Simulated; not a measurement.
# AlPO4Hf2Zn4, PBE: a self-consistent calculation at fixed positions

Program: an electronic-structure code (development build), plane waves with its own PAW datasets. The cell is a stack of two films. It was generated, and needn't be a real material.

## Input

Lengths are in Å, energies in eV and positions fractional. Keys for the starting density, mixing and convergence are left out.

```yaml
crystal:
  lattice:
    - [4.931956, 0.047954, -0.115413]
    - [2.457644, 4.333582, 0.00483]
    - [-0.203431, 0.124077, 8.777769]
  atoms:
    - { symbol: Al, position: [0.481336, 0.499535, 0.191787] }
    - { symbol: P, position: [0.819375, 0.809146, 0.296836] }
    - { symbol: O, position: [0.904045, 0.402404, 0.228492] }
    - { symbol: O, position: [0.233291, 0.728486, 0.34995] }
    - { symbol: O, position: [0.177017, 0.765244, 0.061466] }
    - { symbol: O, position: [0.525464, 0.082946, 0.136445] }
    - { symbol: Hf, position: [0.621862, 0.468437, 0.711578] }
    - { symbol: Hf, position: [0.000654, 0.771765, 0.847961] }
    - { symbol: Zn, position: [0.12473, 0.964379, 0.520107] }
    - { symbol: Zn, position: [0.299574, 0.137416, 0.762697] }
    - { symbol: Zn, position: [0.157894, 0.435001, 0.5037] }
    - { symbol: Zn, position: [0.657241, 0.973446, 0.506175] }
kpoints:
  mp_grid: { grid: [4, 4, 2], shift: [0.5, 0.5, 0.0] }
magnetization:
  spin_polarized: false
scf:
  occupations: { method: fermi_dirac }
  lower_state_search: "off"
hamiltonian:
  pseudopotentials: { kind: paw }
  xc: pbe
basis:
  ecutwfc: 420
```

## Result

- Free energy: -48278.7140 eV per cell, -4023.2262 eV per atom (its zero depends on the PAW datasets)
- Energy extrapolated to zero smearing: -48278.6054 eV per cell
- Valence electrons: 132
- k-points at the start of the run: 16
- Spin: not polarised

Electrons near each atom are the smooth valence density's integral over a sphere (radii in Å: Al 1.40, P 1.39, O 0.95, Hf 1.40, Zn 1.40). The spheres may overlap, only waves up to 11 Å⁻¹ are summed, and the values aren't ionic charges.

| Atom | Electrons |
|---|---|
| Al 1 | 3.16 |
| P 2 | 5.15 |
| O 3 | 5.57 |
| O 4 | 5.77 |
| O 5 | 5.72 |
| O 6 | 5.51 |
| Hf 7 | 23.90 |
| Hf 8 | 23.96 |
| Zn 9 | 12.01 |
| Zn 10 | 11.46 |
| Zn 11 | 11.60 |
| Zn 12 | 11.98 |

Long-wave Fourier components of the smooth valence density, as its integral over the cell times exp(-iG·r), in electrons:

| h k l | d, Å | Re | Im |
|---|---|---|---|
| 0 0 1 | 8.768 | -18.7 | 33.9 |
| 0 0 2 | 4.384 | -13.0 | 3.08 |
| 0 1 0 | 4.308 | -0.77 | 16.2 |
| 1 1 0 | 4.294 | 8.01 | 16.6 |
| 1 0 0 | 4.262 | 11.7 | -5.79 |
| 1 0 -1 | 3.918 | 10.3 | 2.79 |
| 0 1 1 | 3.912 | -2.58 | 2.77 |
| 1 1 -1 | 3.897 | 3.64 | -1.87 |
| 0 1 -1 | 3.823 | 1.54 | 19.0 |
| 1 1 1 | 3.817 | 2.15 | 18.4 |
| 1 0 1 | 3.753 | 2.69 | -0.35 |
| 1 0 -2 | 3.143 | 4.53 | -38.2 |
| 0 1 2 | 3.118 | -0.49 | 12.7 |
| 1 1 -2 | 3.109 | 11.8 | 18.8 |

This state isn't known to be the ground state.
